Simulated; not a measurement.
# Rh6In2O6, PBE: a self-consistent calculation at fixed positions

Program: an electronic-structure code (development build), plane waves with its own PAW datasets. The cell is a known structure type with other elements put in, then strained and with its atoms displaced. It was generated, and needn't be a real material.

## Input

Lengths are in Å, energies in eV and positions fractional. Keys for the starting density, mixing and convergence are left out.

```yaml
crystal:
  lattice:
    - [0.00381, 3.463482, 0.032853]
    - [5.785488, -1.72531, -0.007271]
    - [-0.871986, 1.644015, -9.096707]
  atoms:
    - { symbol: Rh, position: [0.639548, 0.80727, 0.559519] }
    - { symbol: Rh, position: [0.388603, 0.198055, 0.459709] }
    - { symbol: Rh, position: [0.623609, 0.367518, 0.116531] }
    - { symbol: Rh, position: [0.382701, 0.637128, 0.896346] }
    - { symbol: Rh, position: [0.171504, 0.130395, 0.805546] }
    - { symbol: Rh, position: [0.818139, 0.910188, 0.207036] }
    - { symbol: In, position: [0.122363, 0.570108, 0.321213] }
    - { symbol: In, position: [0.915454, 0.424472, 0.677788] }
    - { symbol: O, position: [0.229598, 0.987983, 0.585906] }
    - { symbol: O, position: [0.794253, 0.026209, 0.395263] }
    - { symbol: O, position: [0.454439, 0.088554, 0.191701] }
    - { symbol: O, position: [0.569925, 0.928663, 0.793027] }
    - { symbol: O, position: [0.134053, 0.306649, 0.982305] }
    - { symbol: O, position: [0.816064, 0.675346, 0.00913] }
kpoints:
  mp_grid: { grid: [6, 3, 2], shift: [0.0, 0.5, 0.5] }
magnetization:
  spin_polarized: false
scf:
  occupations: { method: fermi_dirac }
  lower_state_search: "off"
hamiltonian:
  pseudopotentials: { kind: paw }
  xc: pbe
basis:
  ecutwfc: 420
```

## Result

- Free energy: -53003.1497 eV per cell, -3785.9393 eV per atom (its zero depends on the PAW datasets)
- Energy extrapolated to zero smearing: -53002.9525 eV per cell
- Valence electrons: 164
- k-points at the start of the run: 18
- Spin: not polarised

Electrons near each atom are the smooth valence density's integral over a sphere (radii in Å: Rh 1.40, In 1.40, O 0.95). The spheres may overlap, only waves up to 11 Å⁻¹ are summed, and the values aren't ionic charges.

| Atom | Electrons |
|---|---|
| Rh 1 | 16.40 |
| Rh 2 | 16.88 |
| Rh 3 | 16.67 |
| Rh 4 | 16.51 |
| Rh 5 | 16.69 |
| Rh 6 | 16.83 |
| In 7 | 11.51 |
| In 8 | 11.55 |
| O 9 | 5.85 |
| O 10 | 5.83 |
| O 11 | 5.77 |
| O 12 | 5.63 |
| O 13 | 5.72 |
| O 14 | 5.67 |

Long-wave Fourier components of the smooth valence density, as its integral over the cell times exp(-iG·r), in electrons:

| h k l | d, Å | Re | Im |
|---|---|---|---|
| 0 0 1 | 9.111 | -0.89 | 0.35 |
| 0 1 0 | 5.760 | 9.37 | -4.38 |
| 0 1 -1 | 5.097 | -17.7 | 0.75 |
| 0 1 1 | 4.668 | -19.7 | -1.13 |
| 0 0 2 | 4.555 | -1.86 | -1.23 |
| 0 1 -2 | 3.755 | -7.26 | 1.84 |
| 0 1 2 | 3.415 | -10.4 | 0.39 |
| 1 0 0 | 3.290 | -11.6 | 1.86 |
| 1 -1 1 | 3.268 | -5.66 | 3.79 |
| 1 -1 0 | 3.257 | 13.8 | 5.45 |
| 1 0 1 | 3.237 | 18.8 | 1.22 |
| 0 0 3 | 3.037 | -21.9 | 5.76 |
| 1 0 -1 | 2.969 | -16.2 | -1.15 |
| 1 -1 2 | 2.922 | -10.1 | -3.59 |

This state isn't known to be the ground state.
